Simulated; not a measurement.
# Hf4CuSi4, r2SCAN with spin-orbit coupling: a self-consistent calculation at fixed positions

Program: an electronic-structure code (development build), plane waves with its own PAW datasets. The cell is strained, with displaced atoms. It was generated, and needn't be a real material.

## Input

Lengths are in Å, energies in eV and positions fractional. Keys for the starting density, mixing and convergence are left out.

```yaml
crystal:
  lattice:
    - [-0.077058, 3.704588, -0.024038]
    - [4.94495, -1.951904, 0.016319]
    - [-1.969153, 1.943497, -8.153312]
  atoms:
    - { symbol: Hf, position: [0.111985, 0.816892, 0.600425] }
    - { symbol: Hf, position: [0.914391, 0.175654, 0.402966] }
    - { symbol: Hf, position: [0.775981, 0.390663, 0.851037] }
    - { symbol: Hf, position: [0.304886, 0.645883, 0.147367] }
    - { symbol: Cu, position: [0.999145, 0.030792, 0.998922] }
    - { symbol: Si, position: [0.351416, 0.337676, 0.631231] }
    - { symbol: Si, position: [0.59366, 0.600876, 0.410894] }
    - { symbol: Si, position: [0.409465, 0.732713, 0.828165] }
    - { symbol: Si, position: [0.520578, 0.275951, 0.159015] }
kpoints:
  mp_grid: { grid: [5, 4, 3], shift: [0.0, 0.5, 0.0] }
magnetization:
  noncollinear: true
  spin_orbit: true
scf:
  occupations: { method: fermi_dirac, width: 0.0119 }
hamiltonian:
  pseudopotentials: { kind: paw_fr }
  xc: r2scan
basis:
  ecutwfc: 500
```

## Result

- Free energy: -72019.4099 eV per cell, -8002.1567 eV per atom (its zero depends on the PAW datasets)
- Energy extrapolated to zero smearing: -72019.4089 eV per cell
- Valence electrons: 139
- k-points at the start of the run: 30
- Spin: spinor wavefunctions, with every site's spin moment under 0.01 μB

Electrons near each atom are the smooth valence density's integral over a sphere (radii in Å: Hf 1.40, Cu 1.40, Si 1.40). The spheres may overlap, only waves up to 11 Å⁻¹ are summed, and the values aren't ionic charges.

| Atom | Electrons |
|---|---|
| Hf 1 | 24.25 |
| Hf 2 | 24.09 |
| Hf 3 | 24.29 |
| Hf 4 | 24.04 |
| Cu 5 | 18.75 |
| Si 6 | 4.08 |
| Si 7 | 3.96 |
| Si 8 | 3.97 |
| Si 9 | 3.86 |

Long-wave Fourier components of the smooth valence density, as its integral over the cell times exp(-iG·r), in electrons:

| h k l | d, Å | Re | Im |
|---|---|---|---|
| 0 0 1 | 8.139 | 5.93 | 1.55 |
| 0 1 0 | 4.771 | 1.23 | 0.04 |
| 0 1 -1 | 4.606 | -14.5 | 1.84 |
| 0 0 2 | 4.069 | 16.6 | -0.55 |
| 0 1 1 | 3.755 | -12.5 | -3.99 |
| 0 1 -2 | 3.524 | -25.9 | -1.46 |
| 1 -1 1 | 3.487 | 45.4 | -1.73 |
| 1 0 0 | 3.385 | 37.7 | -2.64 |
| 1 -1 0 | 3.351 | -13.2 | 6.85 |
| 1 0 1 | 3.290 | -24.9 | 9.11 |
| 1 -1 2 | 3.077 | 10.4 | 2.67 |
| 1 0 -1 | 2.983 | 3.51 | -4.39 |
| 1 -1 -1 | 2.817 | -33.2 | 9.05 |
| 1 0 2 | 2.799 | -25.2 | 9.25 |

This state isn't known to be the ground state.
